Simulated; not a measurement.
# Sr4H8, a composed functional: a self-consistent calculation at fixed positions

Program: an electronic-structure code (development build), plane waves with its own PAW datasets. The cell is strained, with displaced atoms. It was generated, and needn't be a real material.

## Input

Lengths are in Å, energies in eV and positions fractional. Keys for the starting density, mixing and convergence are left out.

```yaml
crystal:
  lattice:
    - [7.568348, -0.089073, -0.061073]
    - [-0.077198, 6.507648, 0.004802]
    - [-0.032229, 0.002924, 3.927877]
  atoms:
    - { symbol: Sr, position: [0.998749, 0.232953, 0.298168] }
    - { symbol: Sr, position: [0.002718, 0.707539, 0.728029] }
    - { symbol: Sr, position: [0.508737, 0.267652, 0.720932] }
    - { symbol: Sr, position: [0.492869, 0.744717, 0.24337] }
    - { symbol: H, position: [0.422652, 0.21709, 0.203216] }
    - { symbol: H, position: [0.579695, 0.776093, 0.759499] }
    - { symbol: H, position: [0.929819, 0.238885, 0.716138] }
    - { symbol: H, position: [0.071133, 0.715595, 0.2797] }
    - { symbol: H, position: [0.749308, 0.993255, 0.283049] }
    - { symbol: H, position: [0.288245, 0.009492, 0.72621] }
    - { symbol: H, position: [0.267253, 0.455307, 0.71218] }
    - { symbol: H, position: [0.712866, 0.504674, 0.313079] }
kpoints:
  mp_grid: { grid: [3, 3, 5], shift: [0.5, 0.0, 0.5] }
magnetization:
  spin_polarized: false
scf:
  occupations: { method: fermi_dirac }
  lower_state_search: "off"
hamiltonian:
  pseudopotentials: { kind: paw }
  xc: { exchange: { b88: 0.47, rpbe: 0.53 }, correlation: pbe }
basis:
  ecutwfc: 420
```

## Result

- Free energy: -14344.7574 eV per cell, -1195.3965 eV per atom (its zero depends on the PAW datasets)
- Energy extrapolated to zero smearing: -14344.7574 eV per cell
- Valence electrons: 48
- k-points at the start of the run: 23
- Spin: not polarised

Electrons near each atom are the smooth valence density's integral over a sphere (radii in Å: Sr 1.40, H 0.66). The spheres may overlap, only waves up to 11 Å⁻¹ are summed, and the values aren't ionic charges.

| Atom | Electrons |
|---|---|
| Sr 1 | 8.19 |
| Sr 2 | 8.12 |
| Sr 3 | 8.14 |
| Sr 4 | 8.12 |
| H 5 | 0.70 |
| H 6 | 0.71 |
| H 7 | 0.76 |
| H 8 | 0.74 |
| H 9 | 0.62 |
| H 10 | 0.61 |
| H 11 | 0.64 |
| H 12 | 0.63 |

Long-wave Fourier components of the smooth valence density, as the integral over the cell of the density times exp(-iG·r), in electrons:

| h k l | d, Å | Re | Im |
|---|---|---|---|
| 1 0 0 | 7.566 | -0.65 | 0.03 |
| 0 1 0 | 6.506 | -2.10 | -0.52 |
| 1 -1 0 | 4.992 | -0.86 | 0.38 |
| 1 1 0 | 4.877 | -0.14 | -0.11 |
| 0 0 1 | 3.928 | -4.40 | 0.20 |
| 2 0 0 | 3.783 | 22.0 | -0.06 |
| 1 0 -1 | 3.509 | -3.32 | -0.48 |
| 1 0 1 | 3.463 | -0.66 | -0.23 |
| 0 1 1 | 3.364 | 1.21 | -0.24 |
| 0 1 -1 | 3.361 | -0.30 | 3.97 |
| 2 -1 0 | 3.304 | -3.75 | 0.96 |
| 0 2 0 | 3.253 | -19.7 | -3.09 |
| 2 1 0 | 3.237 | 0.66 | 1.03 |
| 1 -1 -1 | 3.104 | -15.6 | 1.44 |

This state isn't known to be the ground state.
